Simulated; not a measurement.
# SnNd3, a composed functional: a self-consistent calculation at fixed positions

Program: an electronic-structure code (development build), plane waves with its own PAW datasets. The cell is a known structure type with other elements put in, at an estimated volume. It was generated, and needn't be a real material.

## Input

Lengths are in Å, energies in eV and positions fractional. Keys for the starting density, mixing and convergence are left out.

```yaml
crystal:
  lattice:
    - [4.960792, 0.0, 0.0]
    - [0.0, 4.960792, 0.0]
    - [0.0, 0.0, 4.960792]
  atoms:
    - { symbol: Sn, position: [0.0, 0.0, 0.0] }
    - { symbol: Nd, position: [0.0, 0.5, 0.5] }
    - { symbol: Nd, position: [0.5, 0.0, 0.5] }
    - { symbol: Nd, position: [0.5, 0.5, 0.0] }
kpoints:
  mp_grid: { grid: [4, 4, 4], shift: [0.5, 0.5, 0.5] }
magnetization:
  spin_polarized: false
scf:
  occupations: { method: fermi_dirac, width: 0.0828 }
  lower_state_search: standard
hamiltonian:
  pseudopotentials: { kind: paw }
  xc: { exchange: r2scan, correlation: pbe }
basis:
  ecutwfc: 500
```

## Result

- Free energy: -28064.3648 eV per cell, -7016.0912 eV per atom (its zero depends on the PAW datasets)
- Energy extrapolated to zero smearing: -28064.0758 eV per cell
- Valence electrons: 56
- k-points at the start of the run: 32 (the crystal's symmetry wasn't imposed)
- Spin: not polarised

Electrons near each atom are the smooth valence density's integral over a sphere (radii in Å: Sn 1.40, Nd 1.40). The spheres may overlap, only waves up to 11 Å⁻¹ are summed, and the values aren't ionic charges.

| Atom | Electrons |
|---|---|
| Sn 1 | 12.28 |
| Nd 2 | 11.58 |
| Nd 3 | 11.58 |
| Nd 4 | 11.58 |

Long-wave Fourier components of the smooth valence density, as its integral over the cell times exp(-iG·r), in electrons:

| h k l | d, Å | Re | Im |
|---|---|---|---|
| 0 0 1 | 4.961 | 1.02 | 0.00 |
| 0 1 0 | 4.961 | 1.02 | 0.00 |
| 1 0 0 | 4.961 | 1.02 | 0.00 |
| 0 1 1 | 3.508 | 1.63 | 0.00 |
| 0 1 -1 | 3.508 | 1.63 | 0.00 |
| 1 0 1 | 3.508 | 1.63 | 0.00 |
| 1 0 -1 | 3.508 | 1.63 | 0.00 |
| 1 1 0 | 3.508 | 1.63 | 0.00 |
| 1 -1 0 | 3.508 | 1.63 | 0.00 |
| 1 1 1 | 2.864 | 26.1 | 0.00 |
| 1 1 -1 | 2.864 | 26.1 | 0.00 |
| 1 -1 1 | 2.864 | 26.1 | 0.00 |
| 1 -1 -1 | 2.864 | 26.1 | 0.00 |
| 0 0 2 | 2.480 | 21.6 | 0.00 |

This state isn't known to be the ground state.
